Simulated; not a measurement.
# Ba2La2F12, PBE: a self-consistent calculation at fixed positions

Program: an electronic-structure code (development build), plane waves with its own PAW datasets. The cell is a known structure type with other elements put in, at an estimated volume. It was generated, and needn't be a real material.

## Input

Lengths are in Å, energies in eV and positions fractional. Keys for the starting density, mixing and convergence are left out.

```yaml
crystal:
  lattice:
    - [3.959084, 5.853836, 0.0]
    - [3.959084, -5.853836, 0.0]
    - [0.0, 0.0, -5.681164]
  atoms:
    - { symbol: Ba, position: [0.25, 0.75, 0.5584] }
    - { symbol: Ba, position: [0.75, 0.25, 0.4416] }
    - { symbol: La, position: [0.25, 0.25, 0.0] }
    - { symbol: La, position: [0.75, 0.75, 0.0] }
    - { symbol: F, position: [0.43, 0.57, 0.847] }
    - { symbol: F, position: [0.07, 0.93, 0.847] }
    - { symbol: F, position: [0.57, 0.43, 0.153] }
    - { symbol: F, position: [0.93, 0.07, 0.153] }
    - { symbol: F, position: [0.677, 0.927, 0.753] }
    - { symbol: F, position: [0.823, 0.573, 0.753] }
    - { symbol: F, position: [0.927, 0.677, 0.247] }
    - { symbol: F, position: [0.573, 0.823, 0.247] }
    - { symbol: F, position: [0.323, 0.073, 0.247] }
    - { symbol: F, position: [0.177, 0.427, 0.247] }
    - { symbol: F, position: [0.073, 0.323, 0.753] }
    - { symbol: F, position: [0.427, 0.177, 0.753] }
kpoints:
  mp_grid: { grid: [3, 3, 3], shift: [0.5, 0.5, 0.0] }
magnetization:
  spin_polarized: false
scf:
  occupations: { method: fermi_dirac, width: 0.0324 }
  lower_state_search: "off"
hamiltonian:
  pseudopotentials: { kind: paw }
  xc: pbe
basis:
  ecutwfc: 420
```

## Result

- Free energy: -34116.6484 eV per cell, -2132.2905 eV per atom (its zero depends on the PAW datasets)
- Energy extrapolated to zero smearing: -34116.6107 eV per cell
- Valence electrons: 126
- k-points at the start of the run: 8
- Spin: not polarised

Electrons near each atom are the smooth valence density's integral over a sphere (radii in Å: Ba 1.40, La 1.40, F 0.96). The spheres may overlap, only waves up to 11 Å⁻¹ are summed, and the values aren't ionic charges.

| Atom | Electrons |
|---|---|
| Ba 1 | 7.30 |
| Ba 2 | 7.30 |
| La 3 | 8.86 |
| La 4 | 8.86 |
| F 5 | 6.73 |
| F 6 | 6.73 |
| F 7 | 6.73 |
| F 8 | 6.73 |
| F 9 | 6.71 |
| F 10 | 6.71 |
| F 11 | 6.71 |
| F 12 | 6.71 |
| F 13 | 6.71 |
| F 14 | 6.71 |
| F 15 | 6.71 |
| F 16 | 6.71 |

Long-wave Fourier components of the smooth valence density, as its integral over the cell times exp(-iG·r), in electrons:

| h k l | d, Å | Re | Im |
|---|---|---|---|
| 1 -1 0 | 5.854 | 19.0 | 0.00 |
| 0 0 1 | 5.681 | 19.1 | 0.00 |
| 0 1 1 | 4.294 | -1.36 | 0.00 |
| 0 1 -1 | 4.294 | 1.36 | 0.00 |
| 1 0 1 | 4.294 | 1.36 | 0.00 |
| 1 0 -1 | 4.294 | -1.36 | 0.00 |
| 1 -1 1 | 4.077 | 31.1 | 0.00 |
| 1 -1 -1 | 4.077 | 31.1 | 0.00 |
| 1 1 0 | 3.959 | -16.0 | 0.00 |
| 0 2 0 | 3.280 | -2.75 | 0.00 |
| 2 0 0 | 3.280 | -2.75 | 0.00 |
| 1 1 1 | 3.248 | -4.24 | 0.00 |
| 1 1 -1 | 3.248 | -4.24 | 0.00 |
| 1 -2 1 | 2.980 | 5.09 | 0.00 |

This state isn't known to be the ground state.
